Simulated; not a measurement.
# Se2Bi3NaO6, PBEsol: a self-consistent calculation at fixed positions

Program: an electronic-structure code (development build), plane waves with its own PAW datasets. The cell is a known structure type with other elements put in, then strained and with its atoms displaced. It was generated, and needn't be a real material.

## Input

Lengths are in Å, energies in eV and positions fractional. Keys for the starting density, mixing and convergence are left out.

```yaml
crystal:
  lattice:
    - [3.001307, 5.181435, -0.077884]
    - [-2.75465, 5.039027, 0.005879]
    - [-0.105615, -0.052417, 7.596211]
  atoms:
    - { symbol: Se, position: [0.328523, 0.336394, 0.195136] }
    - { symbol: Se, position: [0.658296, 0.668522, 0.80101] }
    - { symbol: Bi, position: [0.334847, 0.335826, 0.619361] }
    - { symbol: Bi, position: [0.657647, 0.661388, 0.385852] }
    - { symbol: Na, position: [0.997551, 0.002224, 0.495082] }
    - { symbol: O, position: [0.191935, 0.197594, 0.288442] }
    - { symbol: O, position: [0.601915, 0.195471, 0.285822] }
    - { symbol: O, position: [0.206548, 0.60131, 0.287002] }
    - { symbol: O, position: [0.391975, 0.801911, 0.710013] }
    - { symbol: O, position: [0.808323, 0.800638, 0.714393] }
    - { symbol: O, position: [0.801728, 0.391823, 0.717775] }
    - { symbol: Bi, position: [0.006181, 0.992337, 0.996853] }
kpoints:
  mp_grid: { grid: [4, 4, 3], shift: [0.5, 0.5, 0.5] }
magnetization:
  spin_polarized: false
scf:
  occupations: { method: fermi_dirac }
  lower_state_search: "off"
hamiltonian:
  pseudopotentials: { kind: paw }
  xc: pbesol
total_charge: -1
basis:
  ecutwfc: 420
```

## Result

- Free energy: -52391.0537 eV per cell, -4365.9211 eV per atom (its zero depends on the PAW datasets)
- Energy extrapolated to zero smearing: -52390.9030 eV per cell
- Valence electrons: 123
- k-points at the start of the run: 24
- Spin: not polarised

Electrons near each atom are the smooth valence density's integral over a sphere (radii in Å: Se 1.40, Bi 1.40, Na 1.40, O 0.95). The spheres may overlap, only waves up to 11 Å⁻¹ are summed, and the values aren't ionic charges.

| Atom | Electrons |
|---|---|
| Se 1 | 19.07 |
| Se 2 | 19.06 |
| Bi 3 | 12.67 |
| Bi 4 | 12.67 |
| Na 5 | 8.25 |
| O 6 | 5.87 |
| O 7 | 5.95 |
| O 8 | 6.06 |
| O 9 | 6.01 |
| O 10 | 5.85 |
| O 11 | 6.01 |
| Bi 12 | 12.66 |

Long-wave Fourier components of the smooth valence density, as its integral over the cell times exp(-iG·r), in electrons:

| h k l | d, Å | Re | Im |
|---|---|---|---|
| 0 0 1 | 7.593 | -12.9 | 0.46 |
| 1 0 0 | 5.117 | -8.15 | -1.43 |
| 1 1 0 | 5.105 | -5.29 | -0.51 |
| 0 1 0 | 4.909 | -7.78 | 0.39 |
| 1 0 -1 | 4.306 | 29.2 | -0.23 |
| 1 1 -1 | 4.262 | -14.8 | 0.57 |
| 1 1 1 | 4.212 | 27.2 | 0.81 |
| 1 0 1 | 4.183 | -14.2 | -0.93 |
| 0 1 1 | 4.156 | -14.6 | 0.37 |
| 0 1 -1 | 4.090 | 28.3 | 0.04 |
| 0 0 2 | 3.797 | -26.7 | 0.53 |
| 1 0 -2 | 3.096 | 43.8 | -0.08 |
| 1 1 -2 | 3.066 | 1.91 | -1.54 |
| 0 1 2 | 3.029 | 3.70 | 1.33 |

This state isn't known to be the ground state.
